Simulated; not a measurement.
# Gd2Se2, r2SCAN +U: a self-consistent calculation at fixed positions

Program: an electronic-structure code (development build), plane waves with its own PAW datasets. The cell matches entry 9008640 of the Crystallography Open Database, at 1.018 times its volume per atom.

## Input

Lengths are in Å, energies in eV and positions fractional. Keys for the starting density, mixing and convergence are left out.

```yaml
crystal:
  lattice:
    - [0.0, 2.90322299, 2.90322299]
    - [2.90322299, 0.0, 2.90322299]
    - [5.80644598, 5.80644598, 0.0]
  atoms:
    - { symbol: Gd, position: [0.0, 0.0, 0.0], spin: 7.0 }
    - { symbol: Gd, position: [0.0, 0.0, 0.5], spin: -7.0 }
    - { symbol: Se, position: [0.5, 0.5, 0.25], spin: 0.0 }
    - { symbol: Se, position: [0.5, 0.5, 0.75], spin: 0.0 }
  symmetry: { detect: false, time_reversal: true }
kpoints:
  mp_grid: { grid: [5, 5, 3], shift: [0.5, 0.5, 0.5] }
magnetization:
  spin_polarized: true
scf:
  occupations: { method: cold, width: 0.0119 }
  lower_state_search: "off"
hamiltonian:
  pseudopotentials: { kind: paw }
  xc: r2scan
  hubbard:
    projectors: all-electron-ortho-atomic
    sites: [{ species: Gd, l: f, u_eff: 2.87 }]
basis:
  ecutwfc: 500
```

## Result

- Free energy: -29656.5925 eV per cell, -7414.1481 eV per atom (its zero depends on the PAW datasets)
- Energy extrapolated to zero smearing: -29656.5925 eV per cell
- Valence electrons: 68
- k-points at the start of the run: 38
- Spin: collinear
- Total spin moment of the cell: about 0.0 μB

Electrons near each atom are the smooth valence density's integral over a sphere (radii in Å: Gd 1.40, Se 1.40). The spheres may overlap, only waves up to 11 Å⁻¹ are summed, and the values aren't ionic charges. The spin moments are the program's own, from other spheres that don't overlap.

| Atom | Electrons | Spin moment, μB |
|---|---|---|
| Gd 1 | 15.69 | 7.18 |
| Gd 2 | 15.69 | -7.18 |
| Se 3 | 15.25 | 0.00 |
| Se 4 | 15.25 | 0.00 |

Long-wave Fourier components of the smooth valence density, as its integral over the cell times exp(-iG·r), in electrons:

| h k l | d, Å | Re | Im |
|---|---|---|---|
| 0 0 2 | 3.352 | -0.75 | 0.00 |
| 0 1 0 | 3.352 | -0.73 | 0.00 |
| 1 0 0 | 3.352 | -0.73 | 0.00 |
| 1 1 2 | 3.352 | -0.71 | 0.00 |
| 0 1 2 | 2.903 | 41.5 | 0.00 |
| 1 0 2 | 2.903 | 41.5 | 0.00 |
| 1 1 0 | 2.903 | 41.5 | 0.00 |
| 0 1 -2 | 2.053 | 29.4 | 0.00 |
| 1 0 -2 | 2.053 | 29.4 | 0.00 |
| 1 1 4 | 2.053 | 29.4 | 0.00 |
| 1 -1 0 | 2.053 | 29.5 | 0.00 |
| 1 2 2 | 2.053 | 29.5 | 0.00 |
| 2 1 2 | 2.053 | 29.5 | 0.00 |
| 0 1 4 | 1.751 | -3.10 | 0.00 |

This state isn't known to be the ground state.
